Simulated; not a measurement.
# VMg15O16, r2SCAN: a self-consistent calculation at fixed positions

Program: an electronic-structure code (development build), plane waves with its own PAW datasets. The cell is a crystal's, with a point defect. It was generated, and needn't be a real material.

## Input

Lengths are in Å, energies in eV and positions fractional. Keys for the starting density, mixing and convergence are left out.

```yaml
crystal:
  lattice:
    - [-4.23568245, 4.23568245, 4.23568245]
    - [4.23568245, -4.23568245, 4.23568245]
    - [4.23568245, 4.23568245, -4.23568245]
  atoms:
    - { symbol: V, position: [0.0, 0.0, 0.0], spin: 2.0 }
    - { symbol: Mg, position: [0.0, 0.25, 0.75] }
    - { symbol: Mg, position: [0.0, 0.5, 0.5] }
    - { symbol: Mg, position: [0.0, 0.75, 0.25] }
    - { symbol: Mg, position: [0.25, 0.0, 0.75] }
    - { symbol: Mg, position: [0.25, 0.25, 0.5] }
    - { symbol: Mg, position: [0.25, 0.5, 0.25] }
    - { symbol: Mg, position: [0.25, 0.75, 0.0] }
    - { symbol: Mg, position: [0.5, 0.0, 0.5] }
    - { symbol: Mg, position: [0.5, 0.25, 0.25] }
    - { symbol: Mg, position: [0.5, 0.5, 0.0] }
    - { symbol: Mg, position: [0.5, 0.75, 0.75] }
    - { symbol: Mg, position: [0.75, 0.0, 0.25] }
    - { symbol: Mg, position: [0.75, 0.25, 0.0] }
    - { symbol: Mg, position: [0.75, 0.5, 0.75] }
    - { symbol: Mg, position: [0.75, 0.75, 0.5] }
    - { symbol: O, position: [0.5, 0.5, 0.5] }
    - { symbol: O, position: [0.5, 0.75, 0.25] }
    - { symbol: O, position: [0.5, 0.0, 0.0] }
    - { symbol: O, position: [0.5, 0.25, 0.75] }
    - { symbol: O, position: [0.75, 0.5, 0.25] }
    - { symbol: O, position: [0.75, 0.75, 0.0] }
    - { symbol: O, position: [0.75, 0.0, 0.75] }
    - { symbol: O, position: [0.75, 0.25, 0.5] }
    - { symbol: O, position: [0.0, 0.5, 0.0] }
    - { symbol: O, position: [0.0, 0.75, 0.75] }
    - { symbol: O, position: [0.0, 0.0, 0.5] }
    - { symbol: O, position: [0.0, 0.25, 0.25] }
    - { symbol: O, position: [0.25, 0.5, 0.75] }
    - { symbol: O, position: [0.25, 0.75, 0.5] }
    - { symbol: O, position: [0.25, 0.0, 0.25] }
    - { symbol: O, position: [0.25, 0.25, 0.0] }
kpoints:
  mp_grid: { grid: [3, 3, 3], shift: [0.5, 0.5, 0.5] }
magnetization:
  spin_polarized: true
scf:
  occupations: { method: fermi_dirac, width: 0.085 }
hamiltonian:
  pseudopotentials: { kind: paw }
  xc: r2scan
basis:
  ecutwfc: 500
total_charge: 1
```

## Result

- Free energy: -40973.0813 eV per cell, -1280.4088 eV per atom (its zero depends on the PAW datasets)
- Energy extrapolated to zero smearing: -40973.0797 eV per cell
- Valence electrons: 258
- k-points at the start of the run: 14 (the crystal's symmetry wasn't imposed)
- Spin: collinear

Electrons near each atom are the smooth valence density's integral over a sphere (radii in Å: V 1.40, Mg 1.40, O 0.95). The spheres may overlap, only waves up to 11 Å⁻¹ are summed, and the values aren't ionic charges. The spin moments are the program's own, from other spheres that don't overlap.

| Atom | Electrons | Spin moment, μB |
|---|---|---|
| V 1 | 12.29 | 1.60 |
| Mg 2 | 9.62 | 0.00 |
| Mg 3 | 9.59 | 0.00 |
| Mg 4 | 9.62 | 0.00 |
| Mg 5 | 9.62 | 0.00 |
| Mg 6 | 9.62 | 0.00 |
| Mg 7 | 9.62 | 0.00 |
| Mg 8 | 9.62 | 0.00 |
| Mg 9 | 9.59 | 0.00 |
| Mg 10 | 9.62 | 0.00 |
| Mg 11 | 9.59 | 0.00 |
| Mg 12 | 9.62 | 0.00 |
| Mg 13 | 9.62 | 0.00 |
| Mg 14 | 9.62 | 0.00 |
| Mg 15 | 9.62 | 0.00 |
| Mg 16 | 9.62 | 0.00 |
| O 17 | 5.81 | 0.00 |
| O 18 | 5.81 | 0.00 |
| O 19 | 5.81 | 0.00 |
| O 20 | 5.81 | 0.00 |
| O 21 | 5.81 | 0.00 |
| O 22 | 5.80 | 0.01 |
| O 23 | 5.80 | 0.01 |
| O 24 | 5.81 | 0.00 |
| O 25 | 5.81 | 0.00 |
| O 26 | 5.80 | 0.01 |
| O 27 | 5.81 | 0.00 |
| O 28 | 5.80 | 0.01 |
| O 29 | 5.81 | 0.00 |
| O 30 | 5.81 | 0.00 |
| O 31 | 5.80 | 0.01 |
| O 32 | 5.80 | 0.01 |

Long-wave Fourier components of the smooth valence density, as its integral over the cell times exp(-iG·r), in electrons:

| h k l | d, Å | Re | Im |
|---|---|---|---|
| 0 0 1 | 5.990 | 2.27 | 0.00 |
| 0 1 0 | 5.990 | 2.28 | 0.00 |
| 0 1 -1 | 5.990 | 2.28 | 0.00 |
| 1 0 0 | 5.990 | 2.27 | 0.00 |
| 1 0 -1 | 5.990 | 2.27 | 0.00 |
| 1 -1 0 | 5.990 | 2.28 | 0.00 |
| 1 1 -1 | 4.236 | 1.74 | 0.00 |
| 1 -1 1 | 4.236 | 1.74 | 0.00 |
| 1 -1 -1 | 4.236 | 1.74 | 0.00 |
| 0 1 1 | 3.458 | 1.58 | 0.00 |
| 0 1 -2 | 3.458 | 1.58 | 0.00 |
| 0 2 -1 | 3.458 | 1.61 | 0.00 |
| 1 0 1 | 3.458 | 1.55 | 0.00 |
| 1 0 -2 | 3.458 | 1.55 | 0.00 |

This state isn't known to be the ground state.
